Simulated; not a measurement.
# LuK2B2O6, r2SCAN: a self-consistent calculation at fixed positions

Program: an electronic-structure code (development build), plane waves with its own PAW datasets. The cell is a known structure type with other elements put in, at an estimated volume, with no exact symmetry. It was generated, and needn't be a real material.

## Input

Lengths are in Å, energies in eV and positions fractional. Keys for the starting density, mixing and convergence are left out.

```yaml
crystal:
  lattice:
    - [2.87767087, 4.81852531, -0.02784762]
    - [-2.64585851, 4.68468803, 0.06252076]
    - [-0.17715668, -3.14561077, 6.09570109]
  atoms:
    - { symbol: Lu, position: [0.980941, 0.015744, 0.974078] }
    - { symbol: K, position: [0.190083, 0.217221, 0.621064] }
    - { symbol: K, position: [0.803217, 0.794923, 0.384001] }
    - { symbol: B, position: [0.427245, 0.39484, 0.211764] }
    - { symbol: B, position: [0.572786, 0.556487, 0.769505] }
    - { symbol: O, position: [0.255751, 0.270049, 0.214656] }
    - { symbol: O, position: [0.723282, 0.239921, 0.205343] }
    - { symbol: O, position: [0.258841, 0.699725, 0.212545] }
    - { symbol: O, position: [0.341607, 0.73115, 0.768645] }
    - { symbol: O, position: [0.718506, 0.769065, 0.787398] }
    - { symbol: O, position: [0.740305, 0.266222, 0.760005] }
kpoints:
  mp_grid: { grid: [4, 4, 3], shift: [0.5, 0.0, 0.5] }
magnetization:
  spin_polarized: false
scf:
  occupations: { method: fermi_dirac }
  lower_state_search: "off"
hamiltonian:
  pseudopotentials: { kind: paw }
  xc: r2scan
basis:
  ecutwfc: 500
```

## Result

- Free energy: -21563.7353 eV per cell, -1960.3396 eV per atom (its zero depends on the PAW datasets)
- Energy extrapolated to zero smearing: -21563.6538 eV per cell
- Valence electrons: 85
- k-points at the start of the run: 24
- Spin: not polarised

Electrons near each atom are the smooth valence density's integral over a sphere (radii in Å: Lu 1.40, K 1.40, B 1.15, O 0.95). The spheres may overlap, only waves up to 11 Å⁻¹ are summed, and the values aren't ionic charges.

| Atom | Electrons |
|---|---|
| Lu 1 | 23.16 |
| K 2 | 7.83 |
| K 3 | 7.83 |
| B 4 | 4.58 |
| B 5 | 5.71 |
| O 6 | 5.77 |
| O 7 | 5.80 |
| O 8 | 5.76 |
| O 9 | 6.05 |
| O 10 | 5.66 |
| O 11 | 5.98 |

Long-wave Fourier components of the smooth valence density, as its integral over the cell times exp(-iG·r), in electrons:

| h k l | d, Å | Re | Im |
|---|---|---|---|
| 0 0 1 | 6.105 | 18.2 | 4.09 |
| 1 0 0 | 4.681 | 16.1 | 3.36 |
| 1 1 -1 | 4.586 | 15.6 | -2.68 |
| 0 1 0 | 4.562 | 18.0 | -2.89 |
| 1 0 -1 | 4.348 | 20.0 | 1.68 |
| 1 1 0 | 4.229 | 21.2 | 1.38 |
| 0 1 -1 | 4.108 | 19.7 | -6.10 |
| 0 1 1 | 3.324 | 11.9 | 1.80 |
| 1 0 1 | 3.297 | 8.92 | 2.39 |
| 1 1 -2 | 3.282 | 9.74 | -2.43 |
| 0 0 2 | 3.052 | -10.2 | 2.50 |
| 1 0 -2 | 2.964 | 36.3 | -3.31 |
| 1 1 1 | 2.912 | 34.5 | 3.73 |
| 0 1 -2 | 2.839 | 33.4 | -7.42 |

This state isn't known to be the ground state.
